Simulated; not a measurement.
# O8Cd4Sn2, PBE: a self-consistent calculation at fixed positions

Program: an electronic-structure code (development build), plane waves with its own PAW datasets. The cell is strained, with displaced atoms. It was generated, and needn't be a real material.

## Input

Lengths are in Å, energies in eV and positions fractional. Keys for the starting density, mixing and convergence are left out.

```yaml
crystal:
  lattice:
    - [5.743213, -0.034257, -0.038522]
    - [-0.061077, 10.020309, 0.138209]
    - [-0.022178, 0.04463, 3.182044]
  atoms:
    - { symbol: O, position: [0.386874, 0.30449, 0.985255] }
    - { symbol: O, position: [0.650527, 0.675274, 0.012061] }
    - { symbol: O, position: [0.870079, 0.185988, 0.961739] }
    - { symbol: O, position: [0.118316, 0.822595, 0.046499] }
    - { symbol: Cd, position: [0.036521, 0.312054, 0.47771] }
    - { symbol: Cd, position: [0.950811, 0.690069, 0.419421] }
    - { symbol: Cd, position: [0.533431, 0.176503, 0.541035] }
    - { symbol: Cd, position: [0.425888, 0.804944, 0.468553] }
    - { symbol: Sn, position: [0.02938, 0.018264, 0.98287] }
    - { symbol: Sn, position: [0.509507, 0.481401, 3.8e-05] }
    - { symbol: O, position: [0.169649, 0.041087, 0.514808] }
    - { symbol: O, position: [0.819235, 0.954843, 0.541079] }
    - { symbol: O, position: [0.766065, 0.438296, 0.492057] }
    - { symbol: O, position: [0.261575, 0.540349, 0.416] }
kpoints:
  mp_grid: { grid: [3, 2, 6], shift: [0.0, 0.0, 0.0] }
magnetization:
  spin_polarized: false
scf:
  occupations: { method: fermi_dirac }
  lower_state_search: "off"
hamiltonian:
  pseudopotentials: { kind: paw }
  xc: pbe
basis:
  ecutwfc: 420
```

## Result

- Free energy: -49598.3161 eV per cell, -3542.7369 eV per atom (its zero depends on the PAW datasets)
- Energy extrapolated to zero smearing: -49598.3028 eV per cell
- Valence electrons: 156
- k-points at the start of the run: 20
- Spin: not polarised

Electrons near each atom are the smooth valence density's integral over a sphere (radii in Å: O 0.95, Cd 1.40, Sn 1.40). The spheres may overlap, only waves up to 11 Å⁻¹ are summed, and the values aren't ionic charges.

| Atom | Electrons |
|---|---|
| O 1 | 5.74 |
| O 2 | 5.62 |
| O 3 | 5.74 |
| O 4 | 5.72 |
| Cd 5 | 18.85 |
| Cd 6 | 18.83 |
| Cd 7 | 18.68 |
| Cd 8 | 18.57 |
| Sn 9 | 13.92 |
| Sn 10 | 12.64 |
| O 11 | 6.00 |
| O 12 | 5.67 |
| O 13 | 5.67 |
| O 14 | 5.61 |

Long-wave Fourier components of the smooth valence density, as its integral over the cell times exp(-iG·r), in electrons:

| h k l | d, Å | Re | Im |
|---|---|---|---|
| 0 1 0 | 10.017 | 1.14 | -3.04 |
| 1 0 0 | 5.742 | 6.57 | -2.83 |
| 0 2 0 | 5.008 | -22.9 | -1.47 |
| 1 -1 0 | 5.007 | 5.38 | -5.72 |
| 1 1 0 | 4.957 | 9.97 | -3.23 |
| 1 -2 0 | 3.797 | -9.92 | -0.08 |
| 1 2 0 | 3.753 | 14.3 | 0.54 |
| 0 3 0 | 3.339 | 0.62 | -9.48 |
| 0 0 1 | 3.181 | -36.1 | -8.08 |
| 0 1 1 | 3.056 | 11.7 | 7.55 |
| 0 1 -1 | 3.008 | -14.6 | -9.39 |
| 1 -3 0 | 2.901 | 51.2 | 2.02 |
| 1 3 0 | 2.872 | 52.1 | 5.44 |
| 2 0 0 | 2.871 | 42.5 | 4.47 |

This state isn't known to be the ground state.
